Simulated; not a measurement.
# Nd2O2, r2SCAN +U: a self-consistent calculation at fixed positions

Program: an electronic-structure code (development build), plane waves with its own PAW datasets. The cell is a known structure type with other elements put in, at an estimated volume. It was generated, and needn't be a real material.

## Input

Lengths are in Å, energies in eV and positions fractional. Keys for the starting density, mixing and convergence are left out.

```yaml
crystal:
  lattice:
    - [5.25313625, 2.62656813, 2.62656813]
    - [2.62656813, 5.25313625, 2.62656813]
    - [2.62656813, 2.62656813, 5.25313625]
  atoms:
    - { symbol: Nd, position: [0.0, 0.0, 0.0], spin: 4.0 }
    - { symbol: Nd, position: [0.5, 0.5, 0.5], spin: -4.0 }
    - { symbol: O, position: [0.25, 0.25, 0.25] }
    - { symbol: O, position: [0.75, 0.75, 0.75] }
kpoints:
  mp_grid: { grid: [6, 6, 6], shift: [0.0, 0.0, 0.0] }
magnetization:
  spin_polarized: true
scf:
  occupations: { method: gaussian, width: 0.0867 }
hamiltonian:
  pseudopotentials: { kind: paw }
  xc: r2scan
  hubbard:
    projectors: all-electron-ortho-atomic
    sites: [{ species: Nd, l: f, u_eff: 5.36 }]
basis:
  ecutwfc: 500
```

## Result

- Free energy: -15833.1732 eV per cell, -3958.2933 eV per atom (its zero depends on the PAW datasets)
- Energy extrapolated to zero smearing: -15833.1701 eV per cell
- Valence electrons: 40
- k-points at the start of the run: 112 (the crystal's symmetry wasn't imposed)
- Spin: collinear
- Total spin moment of the cell: about 0.0 μB

Electrons near each atom are the smooth valence density's integral over a sphere (radii in Å: Nd 1.40, O 0.95). The spheres may overlap, only waves up to 11 Å⁻¹ are summed, and the values aren't ionic charges. The spin moments are the program's own, from other spheres that don't overlap.

| Atom | Electrons | Spin moment, μB |
|---|---|---|
| Nd 1 | 11.46 | 3.06 |
| Nd 2 | 11.46 | -3.06 |
| O 3 | 5.61 | 0.00 |
| O 4 | 5.61 | 0.00 |

Long-wave Fourier components of the smooth valence density, as its integral over the cell times exp(-iG·r), in electrons:

| h k l | d, Å | Re | Im |
|---|---|---|---|
| 2 2 2 | 3.033 | 4.10 | 0.00 |
| 1 0 1 | 3.033 | 4.08 | 0.00 |
| 1 1 0 | 3.033 | 4.08 | 0.00 |
| 0 1 1 | 3.033 | 4.08 | 0.00 |
| 1 1 2 | 2.627 | 19.0 | 0.00 |
| 2 1 1 | 2.627 | 19.0 | 0.00 |
| 1 2 1 | 2.627 | 19.0 | 0.00 |
| 3 2 3 | 1.857 | 10.4 | 0.00 |
| 3 3 2 | 1.857 | 10.4 | 0.00 |
| 2 3 3 | 1.857 | 10.4 | 0.00 |
| 0 1 -1 | 1.857 | 10.4 | 0.00 |
| 1 0 -1 | 1.857 | 10.4 | 0.00 |
| 1 -1 0 | 1.857 | 10.4 | 0.00 |
| 3 3 4 | 1.584 | -1.21 | 0.00 |

This state isn't known to be the ground state. An open f shell has many self-consistent states, and a run often ends in a higher one.
